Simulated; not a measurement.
# Sr6Cr4Cl16C, r2SCAN: a self-consistent calculation at fixed positions

Program: an electronic-structure code (development build), plane waves with its own PAW datasets. The cell is a crystal's, with a point defect. It was generated, and needn't be a real material.

## Input

Lengths are in Å, energies in eV and positions fractional. Keys for the starting density, mixing and convergence are left out.

```yaml
crystal:
  lattice:
    - [10.060885, 5.812392, 0.053524]
    - [-3.37861, 5.855662, 5.3e-05]
    - [-3.33301, 1.978286, 8.341019]
  atoms:
    - { symbol: Sr, position: [0.005441, 0.995972, 0.019456], spin: 0.0 }
    - { symbol: Sr, position: [0.492963, 0.506735, 0.982401], spin: 0.0 }
    - { symbol: Sr, position: [0.100518, 0.722922, 0.595924], spin: 0.0 }
    - { symbol: Sr, position: [0.590225, 0.234861, 0.590859], spin: 0.0 }
    - { symbol: Sr, position: [0.402501, 0.781988, 0.388394], spin: 0.0 }
    - { symbol: Sr, position: [0.907, 0.323961, 0.377722], spin: 0.0 }
    - { symbol: Cr, position: [0.18669, 0.384031, 0.222596], spin: 3.0 }
    - { symbol: Cr, position: [0.702795, 0.885228, 0.23237], spin: -3.0 }
    - { symbol: Cr, position: [0.26907, 0.125419, 0.77255], spin: 3.0 }
    - { symbol: Cr, position: [0.804086, 0.648268, 0.766016], spin: -3.0 }
    - { symbol: Cl, position: [0.166456, 0.491716, 0.992877], spin: 0.0 }
    - { symbol: Cl, position: [0.646003, 0.00895, 0.976499], spin: 0.0 }
    - { symbol: Cl, position: [0.335763, 0.998725, 0.015403], spin: 0.0 }
    - { symbol: Cl, position: [0.821125, 0.4808, 0.034261], spin: 0.0 }
    - { symbol: Cl, position: [0.380864, 0.901256, 0.682996], spin: 0.0 }
    - { symbol: Cl, position: [0.845257, 0.382027, 0.679857], spin: 0.0 }
    - { symbol: Cl, position: [0.368443, 0.438422, 0.688487], spin: 0.0 }
    - { symbol: Cl, position: [0.8762, 0.905413, 0.711717], spin: 0.0 }
    - { symbol: Cl, position: [0.112827, 0.146998, 0.68277], spin: 0.0 }
    - { symbol: Cl, position: [0.610159, 0.662767, 0.676603], spin: 0.0 }
    - { symbol: Cl, position: [0.127911, 0.558804, 0.31674], spin: 0.0 }
    - { symbol: Cl, position: [0.605069, 0.082217, 0.307996], spin: 0.0 }
    - { symbol: Cl, position: [0.396312, 0.318698, 0.301196], spin: 0.0 }
    - { symbol: Cl, position: [0.892359, 0.870146, 0.30529], spin: 0.0 }
    - { symbol: Cl, position: [0.126486, 0.082706, 0.31962], spin: 0.0 }
    - { symbol: Cl, position: [0.629379, 0.572417, 0.299754], spin: 0.0 }
    - { symbol: C, position: [0.295568, 0.299211, 0.047695], spin: 0.0 }
kpoints:
  mp_grid: { grid: [2, 3, 2], shift: [0.5, 0.0, 0.0] }
magnetization:
  spin_polarized: true
scf:
  occupations: { method: fermi_dirac }
hamiltonian:
  pseudopotentials: { kind: paw }
  xc: r2scan
basis:
  ecutwfc: 500
```

## Result

- Free energy: -52481.9007 eV per cell, -1943.7741 eV per atom (its zero depends on the PAW datasets)
- Energy extrapolated to zero smearing: -52481.8735 eV per cell
- Valence electrons: 232
- k-points at the start of the run: 6
- Spin: collinear

Electrons near each atom are the smooth valence density's integral over a sphere (radii in Å: Sr 1.40, Cr 1.40, Cl 1.28, C 1.06). The spheres may overlap, only waves up to 11 Å⁻¹ are summed, and the values aren't ionic charges. The spin moments are the program's own, from other spheres that don't overlap.

| Atom | Electrons | Spin moment, μB |
|---|---|---|
| Sr 1 | 7.87 | -0.01 |
| Sr 2 | 7.92 | -0.02 |
| Sr 3 | 7.92 | 0.02 |
| Sr 4 | 7.92 | -0.03 |
| Sr 5 | 7.91 | 0.00 |
| Sr 6 | 7.93 | -0.01 |
| Cr 7 | 14.86 | 2.68 |
| Cr 8 | 14.04 | -3.32 |
| Cr 9 | 14.47 | 2.82 |
| Cr 10 | 14.25 | -2.96 |
| Cl 11 | 6.74 | 0.01 |
| Cl 12 | 6.35 | -0.05 |
| Cl 13 | 6.45 | -0.01 |
| Cl 14 | 6.31 | -0.04 |
| Cl 15 | 6.29 | 0.04 |
| Cl 16 | 6.31 | -0.04 |
| Cl 17 | 6.33 | 0.04 |
| Cl 18 | 6.69 | -0.04 |
| Cl 19 | 6.84 | 0.04 |
| Cl 20 | 6.36 | -0.04 |
| Cl 21 | 6.66 | 0.05 |
| Cl 22 | 6.41 | -0.04 |
| Cl 23 | 6.33 | 0.00 |
| Cl 24 | 6.39 | -0.03 |
| Cl 25 | 6.46 | 0.05 |
| Cl 26 | 6.37 | -0.04 |
| C 27 | 3.54 | -0.56 |

Long-wave Fourier components of the smooth valence density, as its integral over the cell times exp(-iG·r), in electrons:

| h k l | d, Å | Re | Im |
|---|---|---|---|
| 1 0 0 | 11.341 | -0.18 | -5.26 |
| 0 0 1 | 8.350 | -2.73 | -4.29 |
| 1 0 -1 | 7.554 | -0.55 | -3.24 |
| 0 1 1 | 6.266 | -4.70 | -2.61 |
| 0 1 0 | 6.266 | -0.69 | -3.93 |
| 1 0 1 | 6.119 | -0.61 | -4.48 |
| 1 1 0 | 5.686 | -32.2 | -0.16 |
| 1 -1 -1 | 5.683 | -25.0 | -3.86 |
| 2 0 0 | 5.671 | -24.8 | -4.18 |
| 1 1 1 | 5.306 | 11.6 | 8.72 |
| 1 -1 0 | 5.304 | 28.7 | 1.37 |
| 2 0 -1 | 5.252 | 13.8 | 7.99 |
| 2 1 0 | 4.388 | -2.33 | 1.00 |
| 2 -1 -1 | 4.385 | -7.71 | -5.61 |

This state isn't known to be the ground state.
